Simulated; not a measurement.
# ScBi3, a composed functional: a self-consistent calculation at fixed positions

Program: an electronic-structure code (development build), plane waves with its own PAW datasets. The cell is a known structure type with other elements put in, then strained and with its atoms displaced. It was generated, and needn't be a real material.

## Input

Lengths are in Å, energies in eV and positions fractional. Keys for the starting density, mixing and convergence are left out.

```yaml
crystal:
  lattice:
    - [4.73903, -0.035339, -0.081884]
    - [-0.035339, 4.90978, 0.066711]
    - [-0.081884, 0.066711, 4.855113]
  atoms:
    - { symbol: Sc, position: [0.962486, 0.947415, 0.040346] }
    - { symbol: Bi, position: [0.012673, 0.461278, 0.435677] }
    - { symbol: Bi, position: [0.494903, 0.949157, 0.440112] }
    - { symbol: Bi, position: [0.554464, 0.486577, 0.013809] }
kpoints:
  mp_grid: { grid: [4, 4, 4], shift: [0.5, 0.0, 0.0] }
magnetization:
  spin_polarized: false
scf:
  occupations: { method: fermi_dirac, width: 0.0963 }
  lower_state_search: "off"
hamiltonian:
  pseudopotentials: { kind: paw }
  xc: { exchange: { b88: 0.84, rpbe: 0.16 }, correlation: lyp }
basis:
  ecutwfc: 420
```

## Result

- Free energy: -39403.0210 eV per cell, -9850.7552 eV per atom (its zero depends on the PAW datasets)
- Energy extrapolated to zero smearing: -39402.9837 eV per cell
- Valence electrons: 56
- k-points at the start of the run: 32
- Spin: not polarised

Electrons near each atom are the smooth valence density's integral over a sphere (radii in Å: Sc 1.40, Bi 1.40). The spheres may overlap, only waves up to 11 Å⁻¹ are summed, and the values aren't ionic charges.

| Atom | Electrons |
|---|---|
| Sc 1 | 9.51 |
| Bi 2 | 12.95 |
| Bi 3 | 12.94 |
| Bi 4 | 12.96 |

Long-wave Fourier components of the smooth valence density, as its integral over the cell times exp(-iG·r), in electrons:

| h k l | d, Å | Re | Im |
|---|---|---|---|
| 0 1 0 | 4.908 | -3.59 | 2.67 |
| 0 0 1 | 4.852 | -1.51 | -11.9 |
| 1 0 0 | 4.737 | -2.48 | 4.55 |
| 0 1 1 | 3.498 | -1.86 | 0.12 |
| 1 0 -1 | 3.448 | -2.11 | 6.92 |
| 1 -1 0 | 3.432 | -2.09 | 1.07 |
| 0 1 -1 | 3.405 | -3.23 | 1.53 |
| 1 1 0 | 3.385 | -2.83 | -3.02 |
| 1 0 1 | 3.333 | -1.51 | 4.17 |
| 1 -1 -1 | 2.861 | 24.6 | -11.1 |
| 1 1 -1 | 2.783 | 25.4 | 1.30 |
| 1 1 1 | 2.769 | 23.8 | 8.04 |
| 1 -1 1 | 2.746 | 25.9 | -4.34 |
| 0 2 0 | 2.454 | 20.5 | 10.8 |

This state isn't known to be the ground state.
